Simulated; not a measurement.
# O12Pr4, PBEsol: a self-consistent calculation at fixed positions

Program: an electronic-structure code (development build), plane waves with its own PAW datasets. The cell is a known structure type with other elements put in, at an estimated volume. It was generated, and needn't be a real material.

## Input

Lengths are in Å, energies in eV and positions fractional. Keys for the starting density, mixing and convergence are left out.

```yaml
crystal:
  lattice:
    - [6.406861, 0.0, 0.0]
    - [0.0, 6.777299, 0.0]
    - [0.0, 0.0, 4.233173]
  atoms:
    - { symbol: O, position: [0.0205, 0.25, 0.923] }
    - { symbol: O, position: [0.4795, 0.75, 0.423] }
    - { symbol: O, position: [0.5205, 0.25, 0.577] }
    - { symbol: O, position: [0.9795, 0.75, 0.077] }
    - { symbol: Pr, position: [0.36608, 0.25, 0.06192] }
    - { symbol: Pr, position: [0.13392, 0.75, 0.56192] }
    - { symbol: Pr, position: [0.86608, 0.25, 0.43808] }
    - { symbol: Pr, position: [0.63392, 0.75, 0.93808] }
    - { symbol: O, position: [0.165, 0.066, 0.3906] }
    - { symbol: O, position: [0.335, 0.934, 0.8906] }
    - { symbol: O, position: [0.665, 0.434, 0.1094] }
    - { symbol: O, position: [0.835, 0.566, 0.6094] }
    - { symbol: O, position: [0.835, 0.934, 0.6094] }
    - { symbol: O, position: [0.665, 0.066, 0.1094] }
    - { symbol: O, position: [0.335, 0.566, 0.8906] }
    - { symbol: O, position: [0.165, 0.434, 0.3906] }
kpoints:
  mp_grid: { grid: [3, 3, 4], shift: [0.5, 0.0, 0.0] }
magnetization:
  spin_polarized: false
scf:
  occupations: { method: fermi_dirac, width: 0.0432 }
  lower_state_search: "off"
hamiltonian:
  pseudopotentials: { kind: paw }
  xc: pbesol
basis:
  ecutwfc: 420
```

## Result

- Free energy: -34097.0607 eV per cell, -2131.0663 eV per atom (its zero depends on the PAW datasets)
- Energy extrapolated to zero smearing: -34096.9958 eV per cell
- Valence electrons: 124
- k-points at the start of the run: 12
- Spin: not polarised

Electrons near each atom are the smooth valence density's integral over a sphere (radii in Å: O 0.95, Pr 1.40). The spheres may overlap, only waves up to 11 Å⁻¹ are summed, and the values aren't ionic charges.

| Atom | Electrons |
|---|---|
| O 1 | 5.49 |
| O 2 | 5.49 |
| O 3 | 5.49 |
| O 4 | 5.49 |
| Pr 5 | 10.68 |
| Pr 6 | 10.68 |
| Pr 7 | 10.68 |
| Pr 8 | 10.68 |
| O 9 | 5.52 |
| O 10 | 5.52 |
| O 11 | 5.52 |
| O 12 | 5.52 |
| O 13 | 5.52 |
| O 14 | 5.52 |
| O 15 | 5.52 |
| O 16 | 5.52 |

Long-wave Fourier components of the smooth valence density, as its integral over the cell times exp(-iG·r), in electrons:

| h k l | d, Å | Re | Im |
|---|---|---|---|
| 0 1 1 | 3.590 | -11.4 | 0.00 |
| 0 1 -1 | 3.590 | 11.4 | 0.00 |
| 1 0 1 | 3.532 | -14.9 | 0.00 |
| 1 0 -1 | 3.532 | -14.9 | 0.00 |
| 0 2 0 | 3.389 | -19.2 | 0.00 |
| 2 0 0 | 3.203 | -2.50 | 0.00 |
| 1 1 1 | 3.132 | -8.47 | 0.00 |
| 1 1 -1 | 3.132 | -8.47 | 0.00 |
| 1 -1 1 | 3.132 | 8.47 | 0.00 |
| 1 -1 -1 | 3.132 | 8.47 | 0.00 |
| 2 1 0 | 2.896 | 4.15 | 0.00 |
| 2 -1 0 | 2.896 | -4.15 | 0.00 |
| 2 0 1 | 2.554 | -9.20 | 0.00 |
| 2 0 -1 | 2.554 | 9.20 | 0.00 |

This state isn't known to be the ground state.
